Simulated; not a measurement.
# In2Na2, a composed functional: a self-consistent calculation at fixed positions

Program: an electronic-structure code (development build), plane waves with its own PAW datasets. The cell matches entry 1538895 of the Crystallography Open Database, at 1.002 times its volume per atom.

## Input

Lengths are in Å, energies in eV and positions fractional. Keys for the starting density, mixing and convergence are left out.

```yaml
crystal:
  lattice:
    - [0.0, 3.669081, 3.669081]
    - [3.669081, 0.0, 3.669081]
    - [3.669081, 3.669081, 0.0]
  atoms:
    - { symbol: In, position: [0.0, 0.0, 0.0] }
    - { symbol: In, position: [0.25, 0.25, 0.25] }
    - { symbol: Na, position: [0.5, 0.5, 0.5] }
    - { symbol: Na, position: [0.75, 0.75, 0.75] }
kpoints:
  mp_grid: { grid: [3, 3, 3], shift: [0, 0, 0] }
magnetization:
  spin_polarized: false
scf:
  occupations: { method: fermi_dirac }
hamiltonian:
  pseudopotentials: { kind: paw }
  xc:
    exchange: pbe
    correlation: pbe
    exx: [{ coeff: 0.38, omega: 0.471 }, { coeff: 0.034 }]
basis:
  ecutwfc: 420
```

## Result

The hybrid ran on the mesh above. Its free energy and density were then corrected to a 4×4×4 mesh, by adding the change that a PBE run showed between the two meshes.

- Free energy: -14180.7842 eV per cell, -3545.1961 eV per atom (its zero depends on the PAW datasets)
- Valence electrons: 44
- k-points at the start of the run: 4
- Spin: not polarised

Electrons near each atom are the smooth valence density's integral over a sphere (radii in Å: In 1.40, Na 1.40). The spheres may overlap, only waves up to 11 Å⁻¹ are summed, and the values aren't ionic charges.

| Atom | Electrons |
|---|---|
| In 1 | 11.41 |
| In 2 | 11.41 |
| Na 3 | 8.29 |
| Na 4 | 8.29 |

Long-wave Fourier components of the smooth valence density, as its integral over the cell times exp(-iG·r), in electrons:

| h k l | d, Å | Re | Im |
|---|---|---|---|
| 0 0 1 | 4.237 | 2.23 | -2.23 |
| 0 1 0 | 4.237 | 2.23 | -2.23 |
| 1 0 0 | 4.237 | 2.23 | -2.23 |
| 1 1 1 | 4.237 | 2.23 | 2.23 |
| 1 2 1 | 2.594 | 25.5 | 0.00 |
| 2 1 1 | 2.594 | 25.5 | 0.00 |
| 0 1 -1 | 2.594 | 25.5 | 0.00 |
| 1 0 -1 | 2.594 | 25.5 | 0.00 |
| 1 1 2 | 2.594 | 25.5 | 0.00 |
| 1 -1 0 | 2.594 | 25.5 | 0.00 |
| 0 1 2 | 2.212 | -0.34 | -0.34 |
| 0 2 1 | 2.212 | -0.34 | -0.34 |
| 1 0 2 | 2.212 | -0.34 | -0.34 |
| 1 1 -1 | 2.212 | -0.34 | 0.34 |

This state isn't known to be the ground state.
